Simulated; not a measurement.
# La2In2Pd4, r2SCAN: a self-consistent calculation at fixed positions

Program: an electronic-structure code (development build), plane waves with its own PAW datasets. The cell is strained, with displaced atoms. It was generated, and needn't be a real material.

## Input

Lengths are in Å, energies in eV and positions fractional. Keys for the starting density, mixing and convergence are left out.

```yaml
crystal:
  lattice:
    - [2.350833, 4.068533, -0.007018]
    - [-2.34949, 4.067758, -0.004157]
    - [-0.005763, -0.012994, 9.460243]
  atoms:
    - { symbol: La, position: [0.324709, 0.346338, 0.244552] }
    - { symbol: La, position: [0.657011, 0.659813, 0.748761] }
    - { symbol: In, position: [0.015614, 0.957629, 0.991912] }
    - { symbol: In, position: [0.990088, 0.040387, 0.492866] }
    - { symbol: Pd, position: [0.310138, 0.353715, 0.568729] }
    - { symbol: Pd, position: [0.682675, 0.637466, 0.074255] }
    - { symbol: Pd, position: [0.317612, 0.33405, 0.938624] }
    - { symbol: Pd, position: [0.688453, 0.676347, 0.43319] }
kpoints:
  mp_grid: { grid: [5, 5, 2], shift: [0.0, 0.0, 0.0] }
magnetization:
  spin_polarized: false
scf:
  occupations: { method: gaussian, width: 0.1283 }
  lower_state_search: "off"
hamiltonian:
  pseudopotentials: { kind: paw }
  xc: r2scan
basis:
  ecutwfc: 500
```

## Result

- Free energy: -51702.4421 eV per cell, -6462.8053 eV per atom (its zero depends on the PAW datasets)
- Energy extrapolated to zero smearing: -51702.4135 eV per cell
- Valence electrons: 120
- k-points at the start of the run: 26
- Spin: not polarised

Electrons near each atom are the smooth valence density's integral over a sphere (radii in Å: La 1.40, In 1.40, Pd 1.40). The spheres may overlap, only waves up to 11 Å⁻¹ are summed, and the values aren't ionic charges.

| Atom | Electrons |
|---|---|
| La 1 | 8.18 |
| La 2 | 8.15 |
| In 3 | 11.60 |
| In 4 | 11.59 |
| Pd 5 | 17.34 |
| Pd 6 | 17.34 |
| Pd 7 | 17.38 |
| Pd 8 | 17.36 |

Long-wave Fourier components of the smooth valence density, as the integral over the cell of the density times exp(-iG·r), in electrons:

| h k l | d, Å | Re | Im |
|---|---|---|---|
| 0 0 1 | 9.460 | 0.23 | -1.00 |
| 0 0 2 | 4.730 | 46.0 | -0.48 |
| 1 0 0 | 4.071 | -9.45 | -0.73 |
| 0 1 0 | 4.069 | -19.7 | 0.18 |
| 1 1 0 | 4.068 | -17.7 | -0.18 |
| 1 0 -1 | 3.742 | -12.3 | -1.98 |
| 1 1 -1 | 3.741 | 11.1 | 0.64 |
| 0 1 -1 | 3.739 | -10.5 | 0.83 |
| 0 1 1 | 3.738 | 7.87 | 2.13 |
| 1 0 1 | 3.736 | 10.2 | -2.15 |
| 1 1 1 | 3.733 | -7.01 | 2.24 |
| 0 0 3 | 3.153 | -0.44 | -0.59 |
| 1 0 -2 | 3.089 | 7.77 | -3.35 |
| 1 1 -2 | 3.088 | 2.43 | 1.45 |

This state isn't known to be the ground state.
